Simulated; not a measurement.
# In10Ir2Yb2, r2SCAN: a self-consistent calculation at fixed positions

Program: an electronic-structure code (development build), plane waves with its own PAW datasets. The cell is a slab in vacuum. It was generated, and needn't be a real material.

## Input

Lengths are in Å, energies in eV and positions fractional. Keys for the starting density, mixing and convergence are left out.

```yaml
crystal:
  lattice:
    - [8.811629, 0.0, 0.0]
    - [0.003092, 4.664638, 0.0]
    - [0.0, 0.0, 16.374147]
  atoms:
    - { symbol: In, position: [0.996101, 0.477249, 0.029262] }
    - { symbol: In, position: [0.684623, 0.499164, 0.257056] }
    - { symbol: Ir, position: [0.489436, 0.996884, 0.02086] }
    - { symbol: Ir, position: [0.184434, 0.02032, 0.25453] }
    - { symbol: In, position: [0.188558, 0.982756, 0.104637] }
    - { symbol: In, position: [0.912043, 0.018224, 0.334397] }
    - { symbol: In, position: [0.035331, 0.497282, 0.216415] }
    - { symbol: In, position: [0.785337, 0.481943, 0.454745] }
    - { symbol: In, position: [0.482203, 0.00441, 0.197932] }
    - { symbol: In, position: [0.179799, 0.041845, 0.446712] }
    - { symbol: In, position: [0.612968, 0.53418, 0.066086] }
    - { symbol: In, position: [0.329962, 0.491622, 0.315507] }
    - { symbol: Yb, position: [0.850578, 0.993794, 0.15149] }
    - { symbol: Yb, position: [0.546627, 0.982173, 0.396548] }
kpoints:
  mp_grid: { grid: [2, 4, 1], shift: [0.5, 0.5, 0.0] }
magnetization:
  spin_polarized: false
scf:
  occupations: { method: fermi_dirac }
  lower_state_search: standard
hamiltonian:
  pseudopotentials: { kind: paw }
  xc: r2scan
basis:
  ecutwfc: 500
```

## Result

- Free energy: -107625.6798 eV per cell, -7687.5486 eV per atom (its zero depends on the PAW datasets)
- Energy extrapolated to zero smearing: -107625.5025 eV per cell
- Valence electrons: 212
- k-points at the start of the run: 4
- Spin: not polarised

Electrons near each atom are the smooth valence density's integral over a sphere (radii in Å: In 1.40, Ir 1.40, Yb 1.40). The spheres may overlap, only waves up to 11 Å⁻¹ are summed, and the values aren't ionic charges.

| Atom | Electrons |
|---|---|
| In 1 | 11.35 |
| In 2 | 11.49 |
| Ir 3 | 15.76 |
| Ir 4 | 16.10 |
| In 5 | 11.58 |
| In 6 | 11.51 |
| In 7 | 11.60 |
| In 8 | 11.34 |
| In 9 | 11.47 |
| In 10 | 11.31 |
| In 11 | 11.50 |
| In 12 | 11.46 |
| Yb 13 | 22.08 |
| Yb 14 | 21.96 |

Long-wave Fourier components of the smooth valence density, as the integral over the cell of the density times exp(-iG·r), in electrons:

| h k l | d, Å | Re | Im |
|---|---|---|---|
| 0 0 1 | 16.374 | 15.7 | -135 |
| 1 0 0 | 8.812 | -3.17 | 9.76 |
| 0 0 2 | 8.187 | -6.50 | -5.54 |
| 1 0 1 | 7.759 | 7.81 | -2.60 |
| 1 0 -1 | 7.759 | 1.44 | 6.60 |
| 1 0 2 | 5.998 | -9.91 | -9.59 |
| 1 0 -2 | 5.998 | -22.1 | 28.0 |
| 0 0 3 | 5.458 | 4.92 | -30.7 |
| 0 1 0 | 4.665 | 46.6 | -2.57 |
| 1 0 3 | 4.640 | -8.02 | 4.53 |
| 1 0 -3 | 4.640 | -39.4 | -25.2 |
| 0 1 1 | 4.486 | -2.47 | -28.3 |
| 0 1 -1 | 4.486 | 0.65 | 37.4 |
| 2 0 0 | 4.406 | 14.3 | -11.7 |

This state isn't known to be the ground state.
